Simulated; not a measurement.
# B3LiCa4N6, r2SCAN: a self-consistent calculation at fixed positions

Program: an electronic-structure code (development build), plane waves with its own PAW datasets. The cell is strained, with displaced atoms. It was generated, and needn't be a real material.

## Input

Lengths are in Å, energies in eV and positions fractional. Keys for the starting density, mixing and convergence are left out.

```yaml
crystal:
  lattice:
    - [-3.580963, 3.571254, 3.566392]
    - [3.564236, -3.565839, 3.544248]
    - [3.564273, 3.549149, -3.560976]
  atoms:
    - { symbol: B, position: [0.022989, 0.530177, 0.519323] }
    - { symbol: B, position: [0.511914, 0.003814, 0.495994] }
    - { symbol: B, position: [0.495643, 0.501036, 0.996467] }
    - { symbol: Li, position: [0.990211, 0.987997, 0.98914] }
    - { symbol: Ca, position: [0.50037, 0.488287, 0.505207] }
    - { symbol: Ca, position: [0.498782, 0.997739, 0.991236] }
    - { symbol: Ca, position: [0.998251, 0.99088, 0.481076] }
    - { symbol: Ca, position: [0.010481, 0.515355, 0.015694] }
    - { symbol: "N", position: [0.990412, 0.301171, 0.315361] }
    - { symbol: "N", position: [0.317783, 6.3e-05, 0.317831] }
    - { symbol: "N", position: [0.006332, 0.686849, 0.690176] }
    - { symbol: "N", position: [0.692294, 0.996187, 0.687447] }
    - { symbol: "N", position: [0.312568, 0.322439, 0.005005] }
    - { symbol: "N", position: [0.693477, 0.682921, 0.998274] }
kpoints:
  mp_grid: { grid: [4, 4, 4], shift: [0.0, 0.0, 0.5] }
magnetization:
  spin_polarized: false
scf:
  occupations: { method: fermi_dirac }
  lower_state_search: "off"
hamiltonian:
  pseudopotentials: { kind: paw }
  xc: r2scan
basis:
  ecutwfc: 500
```

## Result

- Free energy: -10288.3846 eV per cell, -734.8846 eV per atom (its zero depends on the PAW datasets)
- Energy extrapolated to zero smearing: -10288.3846 eV per cell
- Valence electrons: 82
- k-points at the start of the run: 32
- Spin: not polarised

Electrons near each atom are the smooth valence density's integral over a sphere (radii in Å: B 1.15, Li 1.40, Ca 1.40, N 1.02). The spheres may overlap, only waves up to 11 Å⁻¹ are summed, and the values aren't ionic charges.

| Atom | Electrons |
|---|---|
| B 1 | 4.56 |
| B 2 | 4.51 |
| B 3 | 4.52 |
| Li 4 | 3.13 |
| Ca 5 | 8.48 |
| Ca 6 | 8.48 |
| Ca 7 | 8.51 |
| Ca 8 | 8.49 |
| N 9 | 5.01 |
| N 10 | 5.18 |
| N 11 | 5.28 |
| N 12 | 5.10 |
| N 13 | 5.14 |
| N 14 | 5.15 |

Long-wave Fourier components of the smooth valence density, as the integral over the cell of the density times exp(-iG·r), in electrons:

| h k l | d, Å | Re | Im |
|---|---|---|---|
| 1 -1 0 | 5.050 | 2.40 | -0.80 |
| 1 0 -1 | 5.046 | 2.43 | 1.28 |
| 1 0 0 | 5.035 | 2.60 | -0.25 |
| 0 1 -1 | 5.028 | 2.17 | 1.41 |
| 0 0 1 | 5.026 | 2.34 | -0.57 |
| 0 1 0 | 5.022 | 2.45 | 1.28 |
| 1 -1 -1 | 3.564 | -8.21 | 0.78 |
| 1 -1 1 | 3.560 | -8.30 | 0.26 |
| 1 1 -1 | 3.555 | -8.39 | 0.53 |
| 2 -1 -1 | 2.918 | -8.40 | 0.28 |
| 2 -1 0 | 2.915 | -9.60 | 0.88 |
| 2 0 -1 | 2.913 | -10.5 | 0.56 |
| 1 0 -2 | 2.908 | -9.33 | -0.30 |
| 1 -2 0 | 2.908 | -10.3 | 1.56 |

This state isn't known to be the ground state.
